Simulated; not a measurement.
# Se2CrNa, r2SCAN: a self-consistent calculation at fixed positions

Program: an electronic-structure code (development build), plane waves with its own PAW datasets. The cell is a crystal's, with a point defect. It was generated, and needn't be a real material.

## Input

Lengths are in Å, energies in eV and positions fractional. Keys for the starting density, mixing and convergence are left out.

```yaml
crystal:
  lattice:
    - [1.839981, 3.16235, -0.002929]
    - [-1.815849, 3.148418, -0.007612]
    - [0.000488, -2.114675, 6.613417]
  atoms:
    - { symbol: Se, position: [0.427879, 0.469632, 0.470783] }
    - { symbol: Cr, position: [0.985443, 0.991082, 0.993712] }
    - { symbol: Na, position: [0.268298, 0.235977, 0.793125] }
    - { symbol: Se, position: [0.751292, 0.687492, 0.165075] }
kpoints:
  mp_grid: { grid: [6, 6, 3], shift: [0.0, 0.0, 0.0] }
magnetization:
  spin_polarized: false
scf:
  occupations: { method: fermi_dirac }
  lower_state_search: "off"
hamiltonian:
  pseudopotentials: { kind: paw }
  xc: r2scan
basis:
  ecutwfc: 500
```

## Result

- Free energy: -15823.9592 eV per cell, -3955.9898 eV per atom (its zero depends on the PAW datasets)
- Energy extrapolated to zero smearing: -15823.8498 eV per cell
- Valence electrons: 55
- k-points at the start of the run: 56
- Spin: not polarised

Electrons near each atom are the smooth valence density's integral over a sphere (radii in Å: Se 1.40, Cr 1.40, Na 1.40). The spheres may overlap, only waves up to 11 Å⁻¹ are summed, and the values aren't ionic charges.

| Atom | Electrons |
|---|---|
| Se 1 | 14.83 |
| Cr 2 | 13.46 |
| Na 3 | 8.58 |
| Se 4 | 15.23 |

Long-wave Fourier components of the smooth valence density, as the integral over the cell of the density times exp(-iG·r), in electrons:

| h k l | d, Å | Re | Im |
|---|---|---|---|
| 0 0 1 | 6.610 | 7.86 | -6.80 |
| 0 0 2 | 3.305 | 9.45 | -1.81 |
| 1 0 0 | 3.134 | -1.18 | 0.44 |
| 1 1 -1 | 3.118 | -3.71 | -8.35 |
| 0 1 0 | 3.112 | -5.02 | 1.96 |
| 1 0 -1 | 3.022 | 4.04 | 8.13 |
| 0 1 -1 | 3.008 | 3.30 | -0.48 |
| 1 1 0 | 3.004 | 1.31 | 3.92 |
| 1 0 1 | 2.674 | 31.2 | 9.73 |
| 1 1 -2 | 2.666 | 31.3 | 0.15 |
| 0 1 1 | 2.656 | 29.9 | 11.2 |
| 1 0 -2 | 2.477 | -12.0 | 0.48 |
| 0 1 -2 | 2.473 | -10.6 | -0.91 |
| 1 1 1 | 2.465 | -7.60 | -5.58 |

This state isn't known to be the ground state. Spin polarisation was switched off, and a magnetic state may lie much lower.
